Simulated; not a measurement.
# Co2As2Se2, a composed functional: a self-consistent calculation at fixed positions

Program: an electronic-structure code (development build), plane waves with its own PAW datasets. The cell is a known structure type with other elements put in, at an estimated volume. It was generated, and needn't be a real material.

## Input

Lengths are in Å, energies in eV and positions fractional. Keys for the starting density, mixing and convergence are left out.

```yaml
crystal:
  lattice:
    - [4.801647, 0.0, 0.0]
    - [0.0, 5.771042, 0.0]
    - [-0.012269, 0.0, 3.513907]
  atoms:
    - { symbol: Co, position: [0.24824, 0.0, 0.2448] }
    - { symbol: Co, position: [0.75176, 0.5, 0.7552] }
    - { symbol: As, position: [0.04766, 0.37149, 0.25547] }
    - { symbol: As, position: [0.95234, 0.87149, 0.74453] }
    - { symbol: Se, position: [0.44104, 0.62236, 0.24239] }
    - { symbol: Se, position: [0.55896, 0.12236, 0.75761] }
kpoints:
  mp_grid: { grid: [3, 2, 4], shift: [0, 0, 0] }
magnetization:
  spin_polarized: false
scf:
  occupations: { method: fermi_dirac, width: 0.0337 }
hamiltonian:
  pseudopotentials: { kind: paw }
  xc:
    exchange: pbe
    correlation: pbe
    exx: { coeff: 0.268, omega: 0.252 }
basis:
  ecutwfc: 420
```

## Result

The hybrid ran on the mesh above. Its free energy and density were then corrected to a 4×3×5 mesh, by adding the change that a PBE run showed between the two meshes.

- Free energy: -30905.9296 eV per cell, -5150.9883 eV per atom (its zero depends on the PAW datasets)
- Valence electrons: 96
- k-points at the start of the run: 14
- Spin: not polarised

Electrons near each atom are the smooth valence density's integral over a sphere (radii in Å: Co 1.39, As 1.40, Se 1.40). The spheres may overlap, only waves up to 11 Å⁻¹ are summed, and the values aren't ionic charges.

| Atom | Electrons |
|---|---|
| Co 1 | 17.11 |
| Co 2 | 17.11 |
| As 3 | 14.20 |
| As 4 | 14.20 |
| Se 5 | 15.22 |
| Se 6 | 15.22 |

Long-wave Fourier components of the smooth valence density, as the integral over the cell of the density times exp(-iG·r), in electrons:

| h k l | d, Å | Re | Im |
|---|---|---|---|
| 1 0 0 | 4.802 | -0.79 | 0.00 |
| 1 1 0 | 3.691 | 1.31 | -16.8 |
| 1 -1 0 | 3.691 | -1.31 | -16.8 |
| 0 0 1 | 3.514 | 1.27 | 0.00 |
| 0 1 1 | 3.001 | 0.59 | 4.11 |
| 0 1 -1 | 3.001 | -0.59 | -4.11 |
| 0 2 0 | 2.885 | 24.6 | -1.68 |
| 1 0 -1 | 2.840 | 36.3 | 0.00 |
| 1 0 1 | 2.831 | -39.3 | 0.00 |
| 1 1 -1 | 2.549 | 25.1 | 0.85 |
| 1 -1 -1 | 2.549 | -25.1 | 0.85 |
| 1 1 1 | 2.542 | -24.3 | -2.13 |
| 1 -1 1 | 2.542 | 24.3 | -2.13 |
| 1 2 0 | 2.473 | -1.01 | 34.3 |

This state isn't known to be the ground state. Spin polarisation was switched off, and a magnetic state may lie much lower.
